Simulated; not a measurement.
# O6K2MoFe, LDA +U: a self-consistent calculation at fixed positions

Program: an electronic-structure code (development build), plane waves with its own PAW datasets. The cell is a known structure type with other elements put in, at an estimated volume. It was generated, and needn't be a real material.

## Input

Lengths are in Å, energies in eV and positions fractional. Keys for the starting density, mixing and convergence are left out.

```yaml
crystal:
  lattice:
    - [0.0, 4.05629337, 4.05629337]
    - [4.05629337, 0.0, 4.05629337]
    - [4.05629337, 4.05629337, 0.0]
  atoms:
    - { symbol: O, position: [0.7386, 0.2614, 0.2614] }
    - { symbol: O, position: [0.2614, 0.7386, 0.2614] }
    - { symbol: O, position: [0.2614, 0.7386, 0.7386] }
    - { symbol: O, position: [0.7386, 0.2614, 0.7386] }
    - { symbol: O, position: [0.2614, 0.2614, 0.7386] }
    - { symbol: O, position: [0.7386, 0.7386, 0.2614] }
    - { symbol: K, position: [0.25, 0.25, 0.25] }
    - { symbol: K, position: [0.75, 0.75, 0.75] }
    - { symbol: Mo, position: [0.5, 0.5, 0.5], spin: 2.0 }
    - { symbol: Fe, position: [0.0, 0.0, 0.0], spin: -4.0 }
kpoints:
  mp_grid: { grid: [4, 4, 4], shift: [0.0, 0.0, 0.0] }
magnetization:
  spin_polarized: true
scf:
  occupations: { method: fermi_dirac }
hamiltonian:
  pseudopotentials: { kind: paw }
  xc: lda
  hubbard:
    projectors: all-electron-ortho-atomic
    sites:
      - { species: Mo, l: d, u_eff: 1.96 }
      - { species: O, l: p, u_eff: 0.0 }
    v: [{ species: [Mo, O], l: [d, p], v: 0.29, r_cut: 2.323 }]
basis:
  ecutwfc: 420
```

## Result

- Free energy: -15585.7644 eV per cell, -1558.5764 eV per atom (its zero depends on the PAW datasets)
- Energy extrapolated to zero smearing: -15585.6888 eV per cell
- Valence electrons: 84
- k-points at the start of the run: 8
- Spin: collinear
- Total spin moment of the cell: about -5.0 μB

Electrons near each atom are the smooth valence density's integral over a sphere (radii in Å: O 0.95, K 1.40, Mo 1.40, Fe 1.40). The spheres may overlap, only waves up to 11 Å⁻¹ are summed, and the values aren't ionic charges. The spin moments are the program's own, from other spheres that don't overlap.

| Atom | Electrons | Spin moment, μB |
|---|---|---|
| O 1 | 5.59 | -0.19 |
| O 2 | 5.59 | -0.19 |
| O 3 | 5.59 | -0.19 |
| O 4 | 5.59 | -0.19 |
| O 5 | 5.59 | -0.19 |
| O 6 | 5.59 | -0.19 |
| K 7 | 7.89 | 0.00 |
| K 8 | 7.89 | 0.00 |
| Mo 9 | 13.55 | 0.00 |
| Fe 10 | 15.25 | -3.50 |

Long-wave Fourier components of the smooth valence density, as its integral over the cell times exp(-iG·r), in electrons:

| h k l | d, Å | Re | Im |
|---|---|---|---|
| 0 0 1 | 4.684 | 0.74 | 0.00 |
| 0 1 0 | 4.684 | 0.74 | 0.00 |
| 1 0 0 | 4.684 | 0.74 | 0.00 |
| 1 1 1 | 4.684 | 0.74 | 0.00 |
| 0 1 1 | 4.056 | 20.0 | 0.00 |
| 1 0 1 | 4.056 | 20.0 | 0.00 |
| 1 1 0 | 4.056 | 20.0 | 0.00 |
| 0 1 -1 | 2.868 | 19.2 | 0.00 |
| 1 0 -1 | 2.868 | 19.2 | 0.00 |
| 1 1 2 | 2.868 | 19.2 | 0.00 |
| 1 2 1 | 2.868 | 19.2 | 0.00 |
| 1 -1 0 | 2.868 | 19.2 | 0.00 |
| 2 1 1 | 2.868 | 19.2 | 0.00 |
| 0 1 2 | 2.446 | 4.50 | 0.00 |

This state isn't known to be the ground state.
